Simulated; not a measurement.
# SeTh, r2SCAN with spin-orbit coupling: a self-consistent calculation at fixed positions

Program: an electronic-structure code (development build), plane waves with its own PAW datasets. The cell is a known structure type with other elements put in, at an estimated volume. It was generated, and needn't be a real material.

## Input

Lengths are in Å, energies in eV and positions fractional. Keys for the starting density, mixing and convergence are left out.

```yaml
crystal:
  lattice:
    - [0.0, 2.93556, 2.93556]
    - [2.93556, 0.0, 2.93556]
    - [2.93556, 2.93556, 0.0]
  atoms:
    - { symbol: Se, position: [0.0, 0.0, 0.0] }
    - { symbol: Th, position: [0.5, 0.5, 0.5] }
kpoints:
  mp_grid: { grid: [5, 5, 5], shift: [0.0, 0.0, 0.0] }
magnetization:
  noncollinear: true
  spin_orbit: true
scf:
  occupations: { method: fermi_dirac }
hamiltonian:
  pseudopotentials: { kind: paw_fr }
  xc: r2scan
basis:
  ecutwfc: 500
```

## Result

- Free energy: -18691.5909 eV per cell, -9345.7955 eV per atom (its zero depends on the PAW datasets)
- Energy extrapolated to zero smearing: -18691.5589 eV per cell
- Valence electrons: 28
- k-points at the start of the run: 10
- Spin: spinor wavefunctions, with every site's spin moment under 0.01 μB

Electrons near each atom are the smooth valence density's integral over a sphere (radii in Å: Se 1.40, Th 1.40). The spheres may overlap, only waves up to 11 Å⁻¹ are summed, and the values aren't ionic charges.

| Atom | Electrons |
|---|---|
| Se 1 | 15.40 |
| Th 2 | 8.62 |

Long-wave Fourier components of the smooth valence density, as its integral over the cell times exp(-iG·r), in electrons:

| h k l | d, Å | Re | Im |
|---|---|---|---|
| 0 0 1 | 3.390 | 6.98 | 0.00 |
| 0 1 0 | 3.390 | 6.98 | 0.00 |
| 1 0 0 | 3.390 | 6.98 | 0.00 |
| 1 1 1 | 3.390 | 6.98 | 0.00 |
| 0 1 1 | 2.936 | 14.4 | 0.00 |
| 1 0 1 | 2.936 | 14.4 | 0.00 |
| 1 1 0 | 2.936 | 14.4 | 0.00 |
| 1 2 1 | 2.076 | 9.36 | 0.00 |
| 2 1 1 | 2.076 | 9.36 | 0.00 |
| 0 1 -1 | 2.076 | 9.36 | 0.00 |
| 1 0 -1 | 2.076 | 9.36 | 0.00 |
| 1 1 2 | 2.076 | 9.36 | 0.00 |
| 1 -1 0 | 2.076 | 9.36 | 0.00 |
| 1 1 -1 | 1.770 | 6.32 | 0.00 |

This state isn't known to be the ground state.
